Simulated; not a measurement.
# Ho6ZnSb2, PBE: a self-consistent calculation at fixed positions

Program: an electronic-structure code (development build), plane waves with its own PAW datasets. The cell is a known structure type with other elements put in, then strained and with its atoms displaced. It was generated, and needn't be a real material.

## Input

Lengths are in Å, energies in eV and positions fractional. Keys for the starting density, mixing and convergence are left out.

```yaml
crystal:
  lattice:
    - [7.88088, -0.151362, 0.035071]
    - [-4.071523, 7.024698, -0.007791]
    - [0.018026, 0.005783, 4.109216]
  atoms:
    - { symbol: Ho, position: [0.243576, 0.984091, 0.998866] }
    - { symbol: Ho, position: [0.762721, 0.756791, 0.960351] }
    - { symbol: Ho, position: [0.004633, 0.237663, 0.984027] }
    - { symbol: Ho, position: [0.609656, 0.996274, 0.485717] }
    - { symbol: Ho, position: [0.402532, 0.400551, 0.508045] }
    - { symbol: Ho, position: [0.97534, 0.579147, 0.483007] }
    - { symbol: Zn, position: [0.988076, 0.991617, 0.487448] }
    - { symbol: Sb, position: [0.320311, 0.66479, 0.005167] }
    - { symbol: Sb, position: [0.656722, 0.318567, 0.997739] }
kpoints:
  mp_grid: { grid: [3, 3, 5], shift: [0.0, 0.5, 0.0] }
magnetization:
  spin_polarized: false
scf:
  occupations: { method: fermi_dirac }
  lower_state_search: "off"
hamiltonian:
  pseudopotentials: { kind: paw }
  xc: pbe
basis:
  ecutwfc: 420
```

## Result

- Free energy: -84194.8364 eV per cell, -9354.9818 eV per atom (its zero depends on the PAW datasets)
- Energy extrapolated to zero smearing: -84192.9326 eV per cell
- Valence electrons: 168
- k-points at the start of the run: 23
- Spin: not polarised

Electrons near each atom are the smooth valence density's integral over a sphere (radii in Å: Ho 1.40, Zn 1.40, Sb 1.40). The spheres may overlap, only waves up to 11 Å⁻¹ are summed, and the values aren't ionic charges.

| Atom | Electrons |
|---|---|
| Ho 1 | 19.08 |
| Ho 2 | 19.12 |
| Ho 3 | 19.09 |
| Ho 4 | 19.01 |
| Ho 5 | 18.98 |
| Ho 6 | 19.01 |
| Zn 7 | 11.59 |
| Sb 8 | 13.35 |
| Sb 9 | 13.37 |

Long-wave Fourier components of the smooth valence density, as its integral over the cell times exp(-iG·r), in electrons:

| h k l | d, Å | Re | Im |
|---|---|---|---|
| 1 -1 0 | 6.966 | 6.01 | -0.17 |
| 0 1 0 | 6.945 | 6.81 | 0.27 |
| 1 0 0 | 6.742 | 7.83 | 3.37 |
| 0 0 1 | 4.109 | 12.0 | 2.39 |
| 1 -2 0 | 4.060 | -4.76 | 5.05 |
| 2 -1 0 | 3.938 | -2.02 | -1.33 |
| 1 1 0 | 3.927 | -3.85 | 4.46 |
| 1 -1 1 | 3.549 | 2.30 | 4.68 |
| 0 1 1 | 3.541 | 8.00 | 0.68 |
| 0 1 -1 | 3.532 | 9.02 | 2.23 |
| 1 -1 -1 | 3.530 | 4.15 | -7.93 |
| 1 0 1 | 3.523 | 4.29 | -5.58 |
| 1 0 -1 | 3.495 | 8.98 | -5.51 |
| 2 -2 0 | 3.483 | 7.42 | 3.17 |

This state isn't known to be the ground state.
